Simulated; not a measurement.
# Pd6Cm2, r2SCAN: a self-consistent calculation at fixed positions

Program: an electronic-structure code (development build), plane waves with its own PAW datasets. The cell is strained, with displaced atoms. It was generated, and needn't be a real material.

## Input

Lengths are in Å, energies in eV and positions fractional. Keys for the starting density, mixing and convergence are left out.

```yaml
crystal:
  lattice:
    - [8.123641, -0.100014, 0.196704]
    - [-0.050007, 4.191897, 0.034661]
    - [0.098352, 0.034661, 4.135855]
  atoms:
    - { symbol: Pd, position: [0.99521, 0.571948, 0.462377] }
    - { symbol: Pd, position: [0.495269, 0.518896, 0.515255] }
    - { symbol: Pd, position: [0.257033, 0.002591, 0.491708] }
    - { symbol: Pd, position: [0.752495, 0.034269, 0.441841] }
    - { symbol: Pd, position: [0.242632, 0.522019, 0.981419] }
    - { symbol: Pd, position: [0.780672, 0.476034, 0.043987] }
    - { symbol: Cm, position: [0.010102, 0.021824, 0.899419] }
    - { symbol: Cm, position: [0.468727, 0.047119, 0.962139] }
kpoints:
  mp_grid: { grid: [3, 4, 4], shift: [0.5, 0.0, 0.5] }
magnetization:
  spin_polarized: false
scf:
  occupations: { method: gaussian, width: 0.0725 }
  lower_state_search: standard
hamiltonian:
  pseudopotentials: { kind: paw }
  xc: r2scan
basis:
  ecutwfc: 500
```

## Result

- Free energy: -74306.2623 eV per cell, -9288.2828 eV per atom (its zero depends on the PAW datasets)
- Energy extrapolated to zero smearing: -74306.2390 eV per cell
- Valence electrons: 144
- k-points at the start of the run: 24
- Spin: not polarised

Electrons near each atom are the smooth valence density's integral over a sphere (radii in Å: Pd 1.40, Cm 1.40). The spheres may overlap, only waves up to 11 Å⁻¹ are summed, and the values aren't ionic charges.

| Atom | Electrons |
|---|---|
| Pd 1 | 17.48 |
| Pd 2 | 17.36 |
| Pd 3 | 17.55 |
| Pd 4 | 17.39 |
| Pd 5 | 17.47 |
| Pd 6 | 17.44 |
| Cm 7 | 15.74 |
| Cm 8 | 15.67 |

Long-wave Fourier components of the smooth valence density, as its integral over the cell times exp(-iG·r), in electrons:

| h k l | d, Å | Re | Im |
|---|---|---|---|
| 1 0 0 | 8.115 | 3.82 | -4.45 |
| 0 1 0 | 4.191 | -2.52 | -0.95 |
| 0 0 1 | 4.132 | -5.40 | 0.40 |
| 2 0 0 | 4.057 | -3.39 | 10.6 |
| 1 -1 0 | 3.762 | -7.36 | -8.68 |
| 1 0 1 | 3.756 | 12.6 | -3.57 |
| 1 1 0 | 3.686 | 3.89 | 2.81 |
| 1 0 -1 | 3.612 | -8.15 | -1.57 |
| 0 1 1 | 2.968 | -5.60 | -1.46 |
| 2 0 1 | 2.967 | -4.60 | 15.4 |
| 2 -1 0 | 2.952 | -6.35 | -6.13 |
| 0 1 -1 | 2.917 | -7.41 | -13.6 |
| 2 1 0 | 2.879 | -3.55 | 4.29 |
| 2 0 -1 | 2.828 | -7.40 | -8.94 |

This state isn't known to be the ground state.
